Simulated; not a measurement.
# CuCrS2, PBE0: a self-consistent calculation at fixed positions

Program: an electronic-structure code (development build), plane waves with its own PAW datasets. The cell is strained, with displaced atoms. It was generated, and needn't be a real material.

## Input

Lengths are in Å, energies in eV and positions fractional. Keys for the starting density, mixing and convergence are left out.

```yaml
crystal:
  lattice:
    - [3.494824, -0.041509, -0.026454]
    - [-1.78336, 3.082383, 0.002097]
    - [-0.023394, -2.064091, 6.298598]
  atoms:
    - { symbol: Cu, position: [0.143415, 0.29474, 0.444123], spin: 1.0 }
    - { symbol: Cr, position: [0.935153, 0.905757, 0.984787], spin: 3.0 }
    - { symbol: S, position: [0.303671, 0.491762, 0.731861] }
    - { symbol: S, position: [0.806616, 0.590812, 0.278643] }
kpoints:
  mp_grid: { grid: [4, 4, 2], shift: [0, 0, 0] }
magnetization:
  spin_polarized: true
scf:
  occupations: { method: fermi_dirac, width: 0.0106 }
hamiltonian:
  pseudopotentials: { kind: paw }
  xc: pbe0
basis:
  ecutwfc: 420
```

## Result

The hybrid ran on the mesh above. Its free energy and density were then corrected to a 6×6×3 mesh, by adding the change that a PBE run showed between the two meshes.

- Free energy: -11807.0083 eV per cell, -2951.7521 eV per atom (its zero depends on the PAW datasets)
- Valence electrons: 45
- k-points at the start of the run: 20
- Spin: collinear
- Total spin moment of the cell: about 3.0 μB

Electrons near each atom are the smooth valence density's integral over a sphere (radii in Å: Cu 1.40, Cr 1.40, S 1.32). The spheres may overlap, only waves up to 11 Å⁻¹ are summed, and the values aren't ionic charges. The spin moments are the program's own, from other spheres that don't overlap.

| Atom | Electrons | Spin moment, μB |
|---|---|---|
| Cu 1 | 19.57 | -0.15 |
| Cr 2 | 12.99 | 3.13 |
| S 3 | 5.96 | -0.17 |
| S 4 | 5.57 | -0.12 |

Long-wave Fourier components of the smooth valence density, as the integral over the cell of the density times exp(-iG·r), in electrons:

| h k l | d, Å | Re | Im |
|---|---|---|---|
| 0 0 1 | 6.290 | -5.68 | -4.82 |
| 0 0 2 | 3.145 | 15.3 | 11.8 |
| 1 -1 0 | 3.031 | 19.3 | 10.0 |
| 0 1 -1 | 3.025 | 16.0 | 16.5 |
| 1 0 0 | 2.959 | 17.5 | -7.67 |
| 1 -1 1 | 2.908 | 0.40 | -14.1 |
| 0 1 0 | 2.905 | -1.00 | -7.40 |
| 1 0 -1 | 2.876 | -0.45 | 17.9 |
| 1 -1 -1 | 2.582 | 0.40 | -10.2 |
| 0 1 -2 | 2.577 | 0.22 | -5.00 |
| 1 0 1 | 2.515 | -0.86 | 9.67 |
| 1 0 -2 | 2.370 | 8.08 | -11.4 |
| 0 1 1 | 2.369 | 6.38 | 17.5 |
| 1 -1 2 | 2.369 | 6.76 | 12.9 |

This state isn't known to be the ground state. The atoms' spin moments are those before the correction to the finer mesh. A hybrid can settle in a wrong state on a partly filled d or f shell, so these values are doubtful.
